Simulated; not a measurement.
# Cd2Au2Se4Cs2, HSE06: a self-consistent calculation at fixed positions

Program: an electronic-structure code (development build), plane waves with its own PAW datasets. The cell is a known structure type with other elements put in, then strained and with its atoms displaced. It was generated, and needn't be a real material.

## Input

Lengths are in Å, energies in eV and positions fractional. Keys for the starting density, mixing and convergence are left out.

```yaml
crystal:
  lattice:
    - [6.848224, -0.009947, -0.041425]
    - [3.43473, -7.348895, -0.018085]
    - [0.037986, 0.002257, -6.176968]
  atoms:
    - { symbol: Cd, position: [0.752085, 0.014454, 0.491305] }
    - { symbol: Cd, position: [0.251824, 0.977242, 0.51228] }
    - { symbol: Au, position: [0.506654, 0.992736, 0.019359] }
    - { symbol: Au, position: [0.986287, 0.011314, 0.978481] }
    - { symbol: Se, position: [0.618338, 0.777808, 0.715858] }
    - { symbol: Se, position: [0.897883, 0.216354, 0.711631] }
    - { symbol: Se, position: [0.399184, 0.208978, 0.268224] }
    - { symbol: Se, position: [0.102233, 0.802434, 0.274783] }
    - { symbol: Cs, position: [0.237465, 0.504139, 0.758773] }
    - { symbol: Cs, position: [0.754665, 0.500139, 0.222032] }
kpoints:
  mp_grid: { grid: [2, 1, 2], shift: [0, 0, 0] }
magnetization:
  spin_polarized: false
scf:
  occupations: { method: methfessel_paxton, width: 0.0318 }
hamiltonian:
  pseudopotentials: { kind: paw }
  xc: hse06
basis:
  ecutwfc: 420
```

## Result

The hybrid ran on the mesh above. Its free energy and density were then corrected to a 3×3×3 mesh, by adding the change that a PBE run showed between the two meshes.

- Free energy: -76061.6091 eV per cell, -7606.1609 eV per atom (its zero depends on the PAW datasets)
- Valence electrons: 160
- k-points at the start of the run: 4
- Spin: not polarised

Electrons near each atom are the smooth valence density's integral over a sphere (radii in Å: Cd 1.40, Au 1.40, Se 1.40, Cs 1.40). The spheres may overlap, only waves up to 11 Å⁻¹ are summed, and the values aren't ionic charges.

| Atom | Electrons |
|---|---|
| Cd 1 | 18.73 |
| Cd 2 | 18.74 |
| Au 3 | 18.07 |
| Au 4 | 18.08 |
| Se 5 | 15.11 |
| Se 6 | 15.34 |
| Se 7 | 15.33 |
| Se 8 | 15.21 |
| Cs 9 | 6.69 |
| Cs 10 | 6.69 |

Long-wave Fourier components of the smooth valence density, as its integral over the cell times exp(-iG·r), in electrons:

| h k l | d, Å | Re | Im |
|---|---|---|---|
| 0 1 0 | 7.344 | 71.4 | 0.50 |
| 1 1 0 | 6.213 | 3.72 | -0.83 |
| 1 0 0 | 6.199 | 1.53 | 3.41 |
| 0 0 1 | 6.177 | -11.3 | 0.22 |
| 0 1 -1 | 4.729 | -5.20 | 0.80 |
| 0 1 1 | 4.725 | -6.63 | -3.63 |
| 1 1 1 | 4.404 | 19.4 | 3.77 |
| 1 0 1 | 4.401 | -20.8 | 5.79 |
| 1 1 -1 | 4.357 | -28.4 | -1.47 |
| 1 0 -1 | 4.351 | 18.9 | -4.14 |
| 1 2 0 | 3.988 | 9.06 | 0.22 |
| 1 -1 0 | 3.977 | -2.04 | 1.93 |
| 0 2 0 | 3.672 | 21.6 | 1.23 |
| 2 1 0 | 3.424 | 51.6 | -1.98 |

This state isn't known to be the ground state.
